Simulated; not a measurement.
# Bi2O9SrTa2, r2SCAN: a self-consistent calculation at fixed positions

Program: an electronic-structure code (development build), plane waves with its own PAW datasets. The cell is strained, with displaced atoms. It was generated, and needn't be a real material.

## Input

Lengths are in Å, energies in eV and positions fractional. Keys for the starting density, mixing and convergence are left out.

```yaml
crystal:
  lattice:
    - [-1.88652606, 1.70779064, 12.59396889]
    - [1.98120816, -2.11627398, 12.67255972]
    - [1.8761524, 2.10590032, -12.65777106]
  atoms:
    - { symbol: Bi, position: [0.19459078, 0.19783845, 0.99463924] }
    - { symbol: Bi, position: [0.81682802, 0.8002746, 0.01940287] }
    - { symbol: O, position: [0.50771364, 0.48578643, 0.99224019] }
    - { symbol: O, position: [0.35492228, 0.3427537, 0.00354945] }
    - { symbol: O, position: [0.65184017, 0.64338371, 0.98857498] }
    - { symbol: Sr, position: [0.01215068, 0.99298842, 0.00960977] }
    - { symbol: O, position: [0.74847397, 0.24652614, 0.49604906] }
    - { symbol: O, position: [0.26295092, 0.75494613, 0.51624401] }
    - { symbol: O, position: [0.57325592, 0.07503576, 0.49595992] }
    - { symbol: O, position: [0.08275843, 0.58610956, 0.52110943] }
    - { symbol: O, position: [0.42377451, 0.9188917, 0.4960807] }
    - { symbol: O, position: [0.91548699, 0.42607022, 0.49636419] }
    - { symbol: Ta, position: [0.41498989, 0.4136704, 0.99575492] }
    - { symbol: Ta, position: [0.58784753, 0.56608837, 0.98538378] }
kpoints:
  mp_grid: { grid: [5, 5, 7], shift: [0.5, 0.0, 0.5] }
magnetization:
  spin_polarized: false
scf:
  occupations: { method: fermi_dirac, width: 0.0552 }
  lower_state_search: "off"
hamiltonian:
  pseudopotentials: { kind: paw }
  xc: r2scan
basis:
  ecutwfc: 500
```

## Result

- Free energy: -53394.5791 eV per cell, -3813.8985 eV per atom (its zero depends on the PAW datasets)
- Energy extrapolated to zero smearing: -53394.5791 eV per cell
- Valence electrons: 120
- k-points at the start of the run: 88
- Spin: not polarised

Electrons near each atom are the smooth valence density's integral over a sphere (radii in Å: Bi 1.40, O 0.95, Sr 1.40, Ta 1.40). The spheres may overlap, only waves up to 11 Å⁻¹ are summed, and the values aren't ionic charges.

| Atom | Electrons |
|---|---|
| Bi 1 | 12.53 |
| Bi 2 | 12.57 |
| O 3 | 5.80 |
| O 4 | 5.82 |
| O 5 | 5.84 |
| Sr 6 | 8.08 |
| O 7 | 5.72 |
| O 8 | 5.72 |
| O 9 | 5.89 |
| O 10 | 5.90 |
| O 11 | 5.90 |
| O 12 | 5.92 |
| Ta 13 | 12.62 |
| Ta 14 | 12.62 |

Long-wave Fourier components of the smooth valence density, as the integral over the cell of the density times exp(-iG·r), in electrons:

| h k l | d, Å | Re | Im |
|---|---|---|---|
| 1 1 -1 | 12.628 | 2.30 | 0.06 |
| 2 2 -2 | 6.314 | 5.50 | 0.46 |
| 3 3 -3 | 4.209 | -20.8 | 0.13 |
| 0 1 0 | 3.817 | -13.1 | -0.83 |
| 1 0 -1 | 3.809 | -12.9 | 0.94 |
| 0 1 -1 | 3.788 | -13.6 | 0.70 |
| 1 0 0 | 3.751 | -12.6 | -0.23 |
| 1 2 -1 | 3.517 | -5.50 | 0.09 |
| 1 2 -2 | 3.516 | -3.23 | -0.10 |
| 2 1 -2 | 3.497 | -3.62 | -0.42 |
| 2 1 -1 | 3.431 | -4.66 | 0.10 |
| 4 4 -4 | 3.157 | -13.9 | -1.04 |
| 2 3 -3 | 3.092 | 27.2 | 1.45 |
| 2 3 -2 | 3.077 | 26.9 | 1.13 |

This state isn't known to be the ground state.
